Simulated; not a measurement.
# Mo2Ta2N2, B3LYP: a self-consistent calculation at fixed positions

Program: an electronic-structure code (development build), plane waves with its own PAW datasets. The cell is strained, with displaced atoms. It was generated, and needn't be a real material.

## Input

Lengths are in Å, energies in eV and positions fractional. Keys for the starting density, mixing and convergence are left out.

```yaml
crystal:
  lattice:
    - [2.950799, 0.012828, -0.084497]
    - [0.012828, 3.122642, 0.009349]
    - [-0.213916, 0.023668, 8.014427]
  atoms:
    - { symbol: Mo, position: [0.007542, 0.499877, 0.906601], spin: 2.0 }
    - { symbol: Mo, position: [0.479775, 0.981827, 0.100999], spin: 2.0 }
    - { symbol: Ta, position: [0.9816, 0.512638, 0.33659], spin: 0.0 }
    - { symbol: Ta, position: [0.52414, 0.015089, 0.656946], spin: 0.0 }
    - { symbol: "N", position: [0.013247, 0.517118, 0.618496], spin: 0.0 }
    - { symbol: "N", position: [0.472677, 0.031201, 0.38435], spin: 0.0 }
kpoints:
  mp_grid: { grid: [4, 4, 1], shift: [0, 0, 0] }
magnetization:
  spin_polarized: true
scf:
  occupations: { method: fermi_dirac, width: 0.1124 }
hamiltonian:
  pseudopotentials: { kind: paw }
  xc: b3lyp
basis:
  ecutwfc: 420
```

## Result

The hybrid ran on the mesh above. Its free energy and density were then corrected to a 6×6×3 mesh, by adding the change that a BLYP run showed between the two meshes.

- Free energy: -30598.3366 eV per cell, -5099.7228 eV per atom (its zero depends on the PAW datasets)
- Valence electrons: 64
- k-points at the start of the run: 10
- Spin: collinear
- Total spin moment of the cell: about -0.1 μB

Electrons near each atom are the smooth valence density's integral over a sphere (radii in Å: Mo 1.40, Ta 1.40, N 1.02). The spheres may overlap, only waves up to 11 Å⁻¹ are summed, and the values aren't ionic charges. The spin moments are the program's own, from other spheres that don't overlap.

| Atom | Electrons | Spin moment, μB |
|---|---|---|
| Mo 1 | 12.96 | -0.02 |
| Mo 2 | 13.03 | 0.00 |
| Ta 3 | 11.57 | 0.00 |
| Ta 4 | 11.55 | -0.03 |
| N 5 | 5.17 | -0.01 |
| N 6 | 5.19 | 0.00 |

Long-wave Fourier components of the smooth valence density, as its integral over the cell times exp(-iG·r), in electrons:

| h k l | d, Å | Re | Im |
|---|---|---|---|
| 0 0 1 | 8.005 | 1.54 | -0.69 |
| 0 0 2 | 4.003 | 0.19 | -0.65 |
| 0 1 0 | 3.123 | -0.12 | 0.51 |
| 1 0 0 | 2.947 | 0.12 | -0.45 |
| 0 1 1 | 2.915 | 0.32 | -1.29 |
| 0 1 -1 | 2.903 | -1.23 | 3.28 |
| 1 0 -1 | 2.817 | 1.15 | -3.61 |
| 1 0 1 | 2.718 | -0.27 | 1.13 |
| 0 0 3 | 2.668 | 11.2 | 0.84 |
| 0 1 2 | 2.470 | 0.69 | -14.6 |
| 0 1 -2 | 2.454 | -0.85 | 14.7 |
| 1 0 -2 | 2.439 | 0.10 | -15.4 |
| 1 0 2 | 2.313 | 0.05 | 12.2 |
| 1 1 0 | 2.153 | -22.2 | 0.40 |

This state isn't known to be the ground state.
